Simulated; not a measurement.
# SO2Sm2, PBE: a self-consistent calculation at fixed positions

Program: an electronic-structure code (development build), plane waves with its own PAW datasets. The cell is strained, with displaced atoms. It was generated, and needn't be a real material.

## Input

Lengths are in Å, energies in eV and positions fractional. Keys for the starting density, mixing and convergence are left out.

```yaml
crystal:
  lattice:
    - [2.021339, 3.354589, -0.048834]
    - [-2.031516, 3.360464, -0.055531]
    - [0.011554, -0.103954, 6.930778]
  atoms:
    - { symbol: S, position: [0.034103, 0.955734, 0.983163] }
    - { symbol: O, position: [0.364994, 0.316774, 0.650194] }
    - { symbol: O, position: [0.650519, 0.673783, 0.358297] }
    - { symbol: Sm, position: [0.317296, 0.352619, 0.276492] }
    - { symbol: Sm, position: [0.68479, 0.656626, 0.707597] }
kpoints:
  mp_grid: { grid: [5, 5, 3], shift: [0.0, 0.0, 0.0] }
magnetization:
  spin_polarized: false
scf:
  occupations: { method: fermi_dirac, width: 0.0359 }
  lower_state_search: "off"
hamiltonian:
  pseudopotentials: { kind: paw }
  xc: pbe
basis:
  ecutwfc: 420
```

## Result

- Free energy: -18525.8094 eV per cell, -3705.1619 eV per atom (its zero depends on the PAW datasets)
- Energy extrapolated to zero smearing: -18525.7068 eV per cell
- Valence electrons: 50
- k-points at the start of the run: 38
- Spin: not polarised

Electrons near each atom are the smooth valence density's integral over a sphere (radii in Å: S 1.32, O 0.95, Sm 1.40). The spheres may overlap, only waves up to 11 Å⁻¹ are summed, and the values aren't ionic charges.

| Atom | Electrons |
|---|---|
| S 1 | 5.31 |
| O 2 | 5.64 |
| O 3 | 5.65 |
| Sm 4 | 13.66 |
| Sm 5 | 13.71 |

Long-wave Fourier components of the smooth valence density, as the integral over the cell of the density times exp(-iG·r), in electrons:

| h k l | d, Å | Re | Im |
|---|---|---|---|
| 0 0 1 | 6.928 | -7.68 | 0.46 |
| 0 1 0 | 3.474 | -12.5 | 1.13 |
| 1 0 0 | 3.465 | -10.9 | -0.36 |
| 0 0 2 | 3.464 | -17.0 | -0.95 |
| 1 1 0 | 3.356 | -10.9 | 0.64 |
| 0 1 -1 | 3.129 | 15.2 | -1.05 |
| 1 0 -1 | 3.115 | 18.1 | -1.85 |
| 1 0 1 | 3.083 | -2.26 | -1.62 |
| 0 1 1 | 3.083 | -0.26 | 0.85 |
| 1 1 -1 | 3.057 | -0.96 | 1.05 |
| 1 1 1 | 2.985 | 14.8 | 0.87 |
| 0 1 -2 | 2.476 | 11.8 | 0.44 |
| 1 0 -2 | 2.466 | 8.37 | -0.62 |
| 1 1 -2 | 2.448 | 7.16 | -1.98 |

This state isn't known to be the ground state. Spin polarisation was switched off, and a magnetic state may lie much lower.
